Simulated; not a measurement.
# F6CdPd, r2SCAN: a self-consistent calculation at fixed positions

Program: an electronic-structure code (development build), plane waves with its own PAW datasets. The cell is disordered. It was generated, and needn't be a real material.

## Input

Lengths are in Å, energies in eV and positions fractional. Keys for the starting density, mixing and convergence are left out.

```yaml
crystal:
  lattice:
    - [4.435554, 1.321483, -0.054949]
    - [0.515935, 4.905093, 0.553467]
    - [0.241198, -1.252979, 5.325347]
  atoms:
    - { symbol: F, position: [0.855876, 0.830858, 0.393471] }
    - { symbol: F, position: [0.037257, 0.719668, 0.720172] }
    - { symbol: F, position: [0.947698, 0.391953, 0.815388] }
    - { symbol: F, position: [0.772497, 0.711146, 0.059792] }
    - { symbol: F, position: [0.065453, 0.335956, 0.174993] }
    - { symbol: F, position: [0.059448, 0.073143, 0.556299] }
    - { symbol: Cd, position: [0.474839, 0.551323, 0.379925] }
    - { symbol: Pd, position: [0.535481, 0.172135, 0.841504] }
kpoints:
  mp_grid: { grid: [4, 4, 4], shift: [0.0, 0.0, 0.0] }
magnetization:
  spin_polarized: false
scf:
  occupations: { method: fermi_dirac }
  lower_state_search: "off"
hamiltonian:
  pseudopotentials: { kind: paw }
  xc: r2scan
basis:
  ecutwfc: 500
```

## Result

- Free energy: -20095.6488 eV per cell, -2511.9561 eV per atom (its zero depends on the PAW datasets)
- Energy extrapolated to zero smearing: -20095.4877 eV per cell
- Valence electrons: 80
- k-points at the start of the run: 36
- Spin: not polarised

Electrons near each atom are the smooth valence density's integral over a sphere (radii in Å: F 0.96, Cd 1.40, Pd 1.40). The spheres may overlap, only waves up to 11 Å⁻¹ are summed, and the values aren't ionic charges.

| Atom | Electrons |
|---|---|
| F 1 | 6.53 |
| F 2 | 6.55 |
| F 3 | 6.50 |
| F 4 | 6.51 |
| F 5 | 6.57 |
| F 6 | 6.53 |
| Cd 7 | 18.16 |
| Pd 8 | 16.63 |

Long-wave Fourier components of the smooth valence density, as its integral over the cell times exp(-iG·r), in electrons:

| h k l | d, Å | Re | Im |
|---|---|---|---|
| 0 0 1 | 5.441 | -4.92 | 3.48 |
| 0 1 0 | 4.563 | -10.7 | -2.13 |
| 1 0 0 | 4.280 | -1.42 | 7.34 |
| 1 1 0 | 3.960 | -0.61 | 8.60 |
| 0 1 -1 | 3.699 | -10.1 | -23.9 |
| 1 0 1 | 3.379 | -0.63 | 11.1 |
| 1 0 -1 | 3.349 | 0.81 | 2.37 |
| 1 1 -1 | 3.340 | -11.0 | 8.96 |
| 0 1 1 | 3.324 | 13.5 | 1.87 |
| 1 1 1 | 3.079 | -32.3 | -2.69 |
| 0 0 2 | 2.720 | -6.05 | 18.1 |
| 1 -1 0 | 2.659 | 11.2 | -2.36 |
| 1 -1 1 | 2.456 | -0.85 | -26.5 |
| 0 1 -2 | 2.456 | 2.79 | 13.4 |

This state isn't known to be the ground state.
